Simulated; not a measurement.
# ZrK2B2O6, a composed functional: a self-consistent calculation at fixed positions

Program: an electronic-structure code (development build), plane waves with its own PAW datasets. The cell is disordered. It was generated, and needn't be a real material.

## Input

Lengths are in Å, energies in eV and positions fractional. Keys for the starting density, mixing and convergence are left out.

```yaml
crystal:
  lattice:
    - [4.777275, 0.767159, 0.566774]
    - [-0.15362, 5.649345, 0.361883]
    - [-0.537578, -0.289915, 5.279863]
  atoms:
    - { symbol: Zr, position: [0.446868, 0.569862, 0.080984] }
    - { symbol: K, position: [0.462042, 0.220028, 0.59851] }
    - { symbol: K, position: [0.977339, 0.170637, 0.158896] }
    - { symbol: B, position: [0.698754, 0.803729, 0.779667] }
    - { symbol: B, position: [0.093411, 0.912076, 0.612701] }
    - { symbol: O, position: [0.035222, 0.78199, 0.91808] }
    - { symbol: O, position: [0.062524, 0.4802, 0.818576] }
    - { symbol: O, position: [0.960612, 0.222187, 0.685044] }
    - { symbol: O, position: [0.853771, 0.789316, 0.408769] }
    - { symbol: O, position: [0.610975, 0.626962, 0.520181] }
    - { symbol: O, position: [0.025457, 0.515611, 0.500628] }
kpoints:
  mp_grid: { grid: [4, 3, 4], shift: [0.0, 0.0, 0.0] }
magnetization:
  spin_polarized: false
scf:
  occupations: { method: fermi_dirac }
  lower_state_search: "off"
hamiltonian:
  pseudopotentials: { kind: paw }
  xc: { exchange: pbe, correlation: lyp }
basis:
  ecutwfc: 420
```

## Result

- Free energy: -10960.4163 eV per cell, -996.4015 eV per atom (its zero depends on the PAW datasets)
- Energy extrapolated to zero smearing: -10960.2998 eV per cell
- Valence electrons: 72
- k-points at the start of the run: 26
- Spin: not polarised

Electrons near each atom are the smooth valence density's integral over a sphere (radii in Å: Zr 1.40, K 1.40, B 1.15, O 0.95). The spheres may overlap, only waves up to 11 Å⁻¹ are summed, and the values aren't ionic charges.

| Atom | Electrons |
|---|---|
| Zr 1 | 9.81 |
| K 2 | 8.08 |
| K 3 | 7.99 |
| B 4 | 2.54 |
| B 5 | 2.52 |
| O 6 | 5.60 |
| O 7 | 5.49 |
| O 8 | 5.55 |
| O 9 | 5.51 |
| O 10 | 5.55 |
| O 11 | 5.46 |

Long-wave Fourier components of the smooth valence density, as the integral over the cell of the density times exp(-iG·r), in electrons:

| h k l | d, Å | Re | Im |
|---|---|---|---|
| 0 1 0 | 5.609 | -12.1 | 2.73 |
| 0 0 1 | 5.315 | -5.87 | 7.78 |
| 1 0 0 | 4.825 | 12.5 | 2.16 |
| 1 1 0 | 3.936 | 0.49 | 1.12 |
| 0 1 1 | 3.879 | 2.91 | 1.18 |
| 0 1 -1 | 3.837 | -3.54 | 3.64 |
| 1 0 1 | 3.583 | 3.62 | -3.19 |
| 1 0 -1 | 3.561 | -0.68 | -10.7 |
| 1 -1 0 | 3.431 | 8.58 | 5.56 |
| 1 1 1 | 3.182 | 9.48 | -7.70 |
| 1 1 -1 | 3.144 | 15.9 | 6.55 |
| 1 -1 -1 | 2.886 | -4.34 | 14.5 |
| 1 -1 1 | 2.880 | 3.26 | -0.33 |
| 0 2 0 | 2.804 | -7.30 | -9.85 |

This state isn't known to be the ground state.
